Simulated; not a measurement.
# TiF6Sc, r2SCAN +U: a self-consistent calculation at fixed positions

Program: an electronic-structure code (development build), plane waves with its own PAW datasets. The cell is a known structure type with other elements put in, then strained and with its atoms displaced. It was generated, and needn't be a real material.

## Input

Lengths are in Å, energies in eV and positions fractional. Keys for the starting density, mixing and convergence are left out.

```yaml
crystal:
  lattice:
    - [-0.006544, 4.090544, 4.106197]
    - [4.15466, 0.014508, 4.085144]
    - [4.217078, 4.13191, -0.047909]
  atoms:
    - { symbol: Ti, position: [0.490995, 0.504277, 0.529225] }
    - { symbol: F, position: [0.283454, 0.256725, 0.739849] }
    - { symbol: F, position: [0.752411, 0.80073, 0.242645] }
    - { symbol: F, position: [0.727876, 0.249938, 0.207667] }
    - { symbol: F, position: [0.214897, 0.791999, 0.781541] }
    - { symbol: F, position: [0.298833, 0.730376, 0.225449] }
    - { symbol: F, position: [0.788932, 0.215564, 0.741234] }
    - { symbol: Sc, position: [0.066501, 0.990835, 0.995642] }
kpoints:
  mp_grid: { grid: [4, 4, 4], shift: [0.0, 0.5, 0.0] }
magnetization:
  spin_polarized: true
scf:
  occupations: { method: cold, width: 0.1381 }
hamiltonian:
  pseudopotentials: { kind: paw }
  xc: r2scan
  hubbard:
    projectors: all-electron-ortho-atomic
    sites: [{ species: Ti, l: d, u_eff: 6.83 }]
basis:
  ecutwfc: 500
```

## Result

- Free energy: -9512.1596 eV per cell, -1189.0199 eV per atom (its zero depends on the PAW datasets)
- Energy extrapolated to zero smearing: -9512.1596 eV per cell
- Valence electrons: 65
- k-points at the start of the run: 32
- Spin: collinear
- Total spin moment of the cell: about 1.0 μB

Electrons near each atom are the smooth valence density's integral over a sphere (radii in Å: Ti 1.40, F 0.96, Sc 1.40). The spheres may overlap, only waves up to 11 Å⁻¹ are summed, and the values aren't ionic charges. The spin moments are the program's own, from other spheres that don't overlap.

| Atom | Electrons | Spin moment, μB |
|---|---|---|
| Ti 1 | 10.50 | 0.72 |
| F 2 | 6.82 | -0.01 |
| F 3 | 6.73 | -0.01 |
| F 4 | 6.72 | 0.00 |
| F 5 | 6.83 | 0.00 |
| F 6 | 6.80 | 0.00 |
| F 7 | 6.74 | 0.00 |
| Sc 8 | 10.52 | 0.00 |

Eigenvalues of the Hubbard occupation matrices (spin up; spin down):

- Ti 1 3d: 0.05 0.06 0.10 0.17 0.98; 0.03 0.04 0.06 0.10 0.14

Long-wave Fourier components of the smooth valence density, as its integral over the cell times exp(-iG·r), in electrons:

| h k l | d, Å | Re | Im |
|---|---|---|---|
| 0 0 1 | 4.835 | 2.85 | 1.91 |
| 1 0 0 | 4.771 | -2.61 | -3.19 |
| 1 1 1 | 4.761 | 3.29 | -1.04 |
| 0 1 0 | 4.740 | 3.21 | 0.20 |
| 0 1 1 | 4.188 | 28.6 | 1.91 |
| 1 1 0 | 4.119 | 28.4 | 0.52 |
| 1 0 1 | 4.104 | 27.4 | 0.11 |
| 1 0 -1 | 2.961 | 1.18 | -4.75 |
| 1 1 2 | 2.951 | 2.94 | -8.40 |
| 0 1 -1 | 2.917 | 2.28 | 1.35 |
| 1 2 1 | 2.913 | 3.75 | 3.80 |
| 1 -1 0 | 2.912 | 2.69 | -0.12 |
| 2 1 1 | 2.898 | 0.57 | 4.58 |
| 0 1 2 | 2.540 | -7.01 | 3.66 |

This state isn't known to be the ground state.
